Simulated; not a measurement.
# C2Nd, PBE: a self-consistent calculation at fixed positions

Program: an electronic-structure code (development build), plane waves with its own PAW datasets. The cell matches entry 1528323 of the Crystallography Open Database, at 1.008 times its volume per atom.

## Input

Lengths are in Å, energies in eV and positions fractional. Keys for the starting density, mixing and convergence are left out.

```yaml
crystal:
  lattice:
    - [0.0, 3.829504, 0.0]
    - [3.829504, 0.0, 0.0]
    - [1.914752, 1.914752, -3.202949]
  atoms:
    - { symbol: C, position: [0.399, 0.399, 0.202] }
    - { symbol: C, position: [0.601, 0.601, 0.798] }
    - { symbol: Nd, position: [0.0, 0.0, 0.0] }
kpoints:
  mp_grid: { grid: [6, 6, 6], shift: [0.0, 0.0, 0.5] }
magnetization:
  spin_polarized: false
scf:
  occupations: { method: fermi_dirac }
  lower_state_search: "off"
hamiltonian:
  pseudopotentials: { kind: paw }
  xc: pbe
basis:
  ecutwfc: 420
```

## Result

- Free energy: -7831.9039 eV per cell, -2610.6346 eV per atom (its zero depends on the PAW datasets)
- Energy extrapolated to zero smearing: -7831.6488 eV per cell
- Valence electrons: 22
- k-points at the start of the run: 28
- Spin: not polarised

Electrons near each atom are the smooth valence density's integral over a sphere (radii in Å: C 1.06, Nd 1.40). The spheres may overlap, only waves up to 11 Å⁻¹ are summed, and the values aren't ionic charges.

| Atom | Electrons |
|---|---|
| C 1 | 4.20 |
| C 2 | 4.20 |
| Nd 3 | 11.49 |

Long-wave Fourier components of the smooth valence density, as its integral over the cell times exp(-iG·r), in electrons:

| h k l | d, Å | Re | Im |
|---|---|---|---|
| 0 1 0 | 3.287 | 3.12 | 0.00 |
| 1 0 0 | 3.287 | 3.12 | 0.00 |
| 0 1 1 | 3.287 | 3.12 | 0.00 |
| 1 0 1 | 3.287 | 3.12 | 0.00 |
| 0 0 1 | 3.203 | 8.30 | 0.00 |
| 1 1 1 | 2.708 | 9.97 | 0.00 |
| 1 -1 0 | 2.708 | 9.97 | 0.00 |
| 1 1 0 | 2.068 | 4.20 | 0.00 |
| 1 -1 1 | 2.068 | 4.20 | 0.00 |
| 1 -1 -1 | 2.068 | 4.20 | 0.00 |
| 1 1 2 | 2.068 | 4.20 | 0.00 |
| 0 2 1 | 1.915 | 5.01 | 0.00 |
| 2 0 1 | 1.915 | 5.01 | 0.00 |
| 0 1 -1 | 1.865 | 3.17 | 0.00 |

This state isn't known to be the ground state.
